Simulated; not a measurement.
# Sb4, PBE: a self-consistent calculation at fixed positions

Program: an electronic-structure code (development build), plane waves with its own PAW datasets. The cell is strained, with displaced atoms. It was generated, and needn't be a real material.

## Input

Lengths are in Å, energies in eV and positions fractional. Keys for the starting density, mixing and convergence are left out.

```yaml
crystal:
  lattice:
    - [4.320666, 2.553665, -3.784681]
    - [-2.159087, 3.614027, -0.142261]
    - [2.28951, 1.1371, 3.840442]
  atoms:
    - { symbol: Sb, position: [0.285338, 0.472072, 0.973805] }
    - { symbol: Sb, position: [0.74832, 0.98578, 0.483793] }
    - { symbol: Sb, position: [0.243506, 0.99999, 0.534995] }
    - { symbol: Sb, position: [0.730662, 0.485269, 0.044203] }
kpoints:
  mp_grid: { grid: [3, 4, 4], shift: [0.5, 0.0, 0.0] }
magnetization:
  spin_polarized: false
scf:
  occupations: { method: gaussian, width: 0.0326 }
  lower_state_search: "off"
hamiltonian:
  pseudopotentials: { kind: paw }
  xc: pbe
basis:
  ecutwfc: 420
```

## Result

- Free energy: -25937.5647 eV per cell, -6484.3912 eV per atom (its zero depends on the PAW datasets)
- Energy extrapolated to zero smearing: -25937.5641 eV per cell
- Valence electrons: 60
- k-points at the start of the run: 26
- Spin: not polarised

Electrons near each atom are the smooth valence density's integral over a sphere (radii in Å: Sb 1.40). The spheres may overlap, only waves up to 11 Å⁻¹ are summed, and the values aren't ionic charges.

| Atom | Electrons |
|---|---|
| Sb 1 | 13.09 |
| Sb 2 | 13.03 |
| Sb 3 | 13.04 |
| Sb 4 | 13.08 |

Long-wave Fourier components of the smooth valence density, as its integral over the cell times exp(-iG·r), in electrons:

| h k l | d, Å | Re | Im |
|---|---|---|---|
| 1 0 0 | 6.274 | -4.03 | 0.22 |
| 0 0 1 | 4.594 | -0.26 | 0.07 |
| 0 1 0 | 4.201 | 0.17 | -1.97 |
| 1 0 -1 | 3.815 | -11.7 | -0.36 |
| 1 0 1 | 3.607 | 3.97 | -0.21 |
| 1 1 0 | 3.511 | 2.01 | 0.18 |
| 1 -1 0 | 3.471 | 5.28 | -0.79 |
| 0 1 -1 | 3.215 | -36.5 | -5.41 |
| 2 0 0 | 3.137 | -35.5 | 0.80 |
| 0 1 1 | 2.997 | -34.3 | -1.07 |
| 1 1 -1 | 2.922 | 3.65 | 0.54 |
| 1 -1 1 | 2.804 | 1.56 | -0.11 |
| 1 -1 -1 | 2.736 | 3.24 | -1.01 |
| 1 1 1 | 2.674 | 1.58 | 0.00 |

This state isn't known to be the ground state.
